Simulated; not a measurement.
# Ir2, PBEsol: a self-consistent calculation at fixed positions

Program: an electronic-structure code (development build), plane waves with its own PAW datasets. The cell is a known structure type with other elements put in, at an estimated volume. It was generated, and needn't be a real material.

## Input

Lengths are in Å, energies in eV and positions fractional. Keys for the starting density, mixing and convergence are left out.

```yaml
crystal:
  lattice:
    - [1.379864, 2.389992, 0.0]
    - [-1.379864, 2.389992, 0.0]
    - [0.0, 0.0, 4.36724]
  atoms:
    - { symbol: Ir, position: [0.33333, 0.33334, 0.25] }
    - { symbol: Ir, position: [0.66666, 0.66667, 0.75] }
kpoints:
  mp_grid: { grid: [7, 7, 4], shift: [0.0, 0.0, 0.5] }
magnetization:
  spin_polarized: false
scf:
  occupations: { method: fermi_dirac }
  lower_state_search: "off"
hamiltonian:
  pseudopotentials: { kind: paw }
  xc: pbesol
basis:
  ecutwfc: 420
```

## Result

- Free energy: -23597.9339 eV per cell, -11798.9669 eV per atom (its zero depends on the PAW datasets)
- Energy extrapolated to zero smearing: -23597.8827 eV per cell
- Valence electrons: 34
- k-points at the start of the run: 16
- Spin: not polarised

Electrons near each atom are the smooth valence density's integral over a sphere (radii in Å: Ir 1.40). The spheres may overlap, only waves up to 11 Å⁻¹ are summed, and the values aren't ionic charges.

| Atom | Electrons |
|---|---|
| Ir 1 | 16.17 |
| Ir 2 | 16.17 |

Long-wave Fourier components of the smooth valence density, as its integral over the cell times exp(-iG·r), in electrons:

| h k l | d, Å | Re | Im |
|---|---|---|---|
| 0 1 0 | 2.390 | -7.53 | 0.00 |
| 1 0 0 | 2.390 | -7.53 | 0.00 |
| 1 1 0 | 2.390 | -7.53 | 0.00 |
| 0 0 2 | 2.184 | -13.1 | 0.00 |
| 0 1 1 | 2.097 | -10.6 | 0.00 |
| 0 1 -1 | 2.097 | 10.6 | 0.00 |
| 1 0 1 | 2.097 | -10.6 | 0.00 |
| 1 0 -1 | 2.097 | 10.6 | 0.00 |
| 1 1 1 | 2.097 | 10.6 | 0.00 |
| 1 1 -1 | 2.097 | -10.6 | 0.00 |
| 0 1 2 | 1.612 | 3.53 | 0.00 |
| 0 1 -2 | 1.612 | 3.53 | 0.00 |
| 1 0 2 | 1.612 | 3.53 | 0.00 |
| 1 0 -2 | 1.612 | 3.53 | 0.00 |

This state isn't known to be the ground state.
